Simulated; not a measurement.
# Br2I4N2Li12, PBE: a self-consistent calculation at fixed positions

Program: an electronic-structure code (development build), plane waves with its own PAW datasets. The cell is a slab in vacuum. It was generated, and needn't be a real material.

## Input

Lengths are in Å, energies in eV and positions fractional. Keys for the starting density, mixing and convergence are left out.

```yaml
crystal:
  lattice:
    - [6.667506, 0.0, 0.0]
    - [-3.348115, 5.788232, 0.0]
    - [0.0, 0.0, 26.64559218]
  atoms:
    - { symbol: Br, position: [0.210954, 0.812957, 0.41613702] }
    - { symbol: Br, position: [0.528227, 0.465018, 0.61784491] }
    - { symbol: I, position: [0.852138, 0.104768, 0.35742973] }
    - { symbol: I, position: [0.171089, 0.78889, 0.56370879] }
    - { symbol: I, position: [0.561705, 0.506411, 0.46081048] }
    - { symbol: I, position: [0.871908, 0.161474, 0.66900307] }
    - { symbol: "N", position: [0.543949, 0.475209, 0.30905812] }
    - { symbol: "N", position: [0.88397, 0.156575, 0.5124665] }
    - { symbol: Li, position: [0.75929, 0.572278, 0.34787984] }
    - { symbol: Li, position: [0.129118, 0.278428, 0.54450634] }
    - { symbol: Li, position: [0.965773, 0.991279, 0.47434567] }
    - { symbol: Li, position: [0.328248, 0.695588, 0.69094188] }
    - { symbol: Li, position: [0.58815, 0.002962, 0.48010401] }
    - { symbol: Li, position: [0.982676, 0.667387, 0.68737264] }
    - { symbol: Li, position: [0.412572, 0.593102, 0.350133] }
    - { symbol: Li, position: [0.752537, 0.222206, 0.55385477] }
    - { symbol: Li, position: [0.986931, 0.404436, 0.47628621] }
    - { symbol: Li, position: [0.288102, 0.996243, 0.68489485] }
    - { symbol: Li, position: [0.388713, 0.214229, 0.34854598] }
    - { symbol: Li, position: [0.705328, 0.892079, 0.55687983] }
kpoints:
  mp_grid: { grid: [3, 3, 1], shift: [0.0, 0.5, 0.0] }
magnetization:
  spin_polarized: false
scf:
  occupations: { method: fermi_dirac }
hamiltonian:
  pseudopotentials: { kind: paw }
  xc: pbe
basis:
  ecutwfc: 420
efield:
  axis: 3
  dipole_correction: true
```

## Result

- Free energy: -38850.5124 eV per cell, -1942.5256 eV per atom (its zero depends on the PAW datasets)
- Energy extrapolated to zero smearing: -38850.3016 eV per cell
- Valence electrons: 128
- k-points at the start of the run: 5
- Spin: not polarised

Electrons near each atom are the smooth valence density's integral over a sphere (radii in Å: Br 1.40, I 1.40, N 1.02, Li 1.40). The spheres may overlap, only waves up to 11 Å⁻¹ are summed, and the values aren't ionic charges.

| Atom | Electrons |
|---|---|
| Br 1 | 6.08 |
| Br 2 | 6.05 |
| I 3 | 15.07 |
| I 4 | 15.08 |
| I 5 | 15.11 |
| I 6 | 15.07 |
| N 7 | 4.59 |
| N 8 | 5.06 |
| Li 9 | 3.55 |
| Li 10 | 3.59 |
| Li 11 | 3.22 |
| Li 12 | 2.48 |
| Li 13 | 2.95 |
| Li 14 | 2.50 |
| Li 15 | 3.02 |
| Li 16 | 3.86 |
| Li 17 | 3.31 |
| Li 18 | 2.50 |
| Li 19 | 2.93 |
| Li 20 | 2.87 |

Long-wave Fourier components of the smooth valence density, as its integral over the cell times exp(-iG·r), in electrons:

| h k l | d, Å | Re | Im |
|---|---|---|---|
| 0 0 1 | 26.646 | -94.3 | 3.43 |
| 0 0 2 | 13.323 | 25.1 | -0.99 |
| 0 0 3 | 8.882 | 19.3 | -3.60 |
| 0 0 4 | 6.661 | -13.8 | 2.16 |
| 0 1 0 | 5.788 | 4.50 | -7.60 |
| 1 -1 0 | 5.784 | 1.38 | 13.9 |
| 1 0 0 | 5.771 | 8.05 | 15.5 |
| 0 1 1 | 5.656 | -3.58 | 7.80 |
| 0 1 -1 | 5.656 | 0.36 | -4.57 |
| 1 -1 1 | 5.652 | -2.16 | -21.1 |
| 1 -1 -1 | 5.652 | -0.02 | 7.66 |
| 1 0 1 | 5.641 | 2.15 | 3.02 |
| 1 0 -1 | 5.641 | -11.4 | -20.4 |
| 0 0 5 | 5.329 | -14.8 | 5.80 |

This state isn't known to be the ground state.
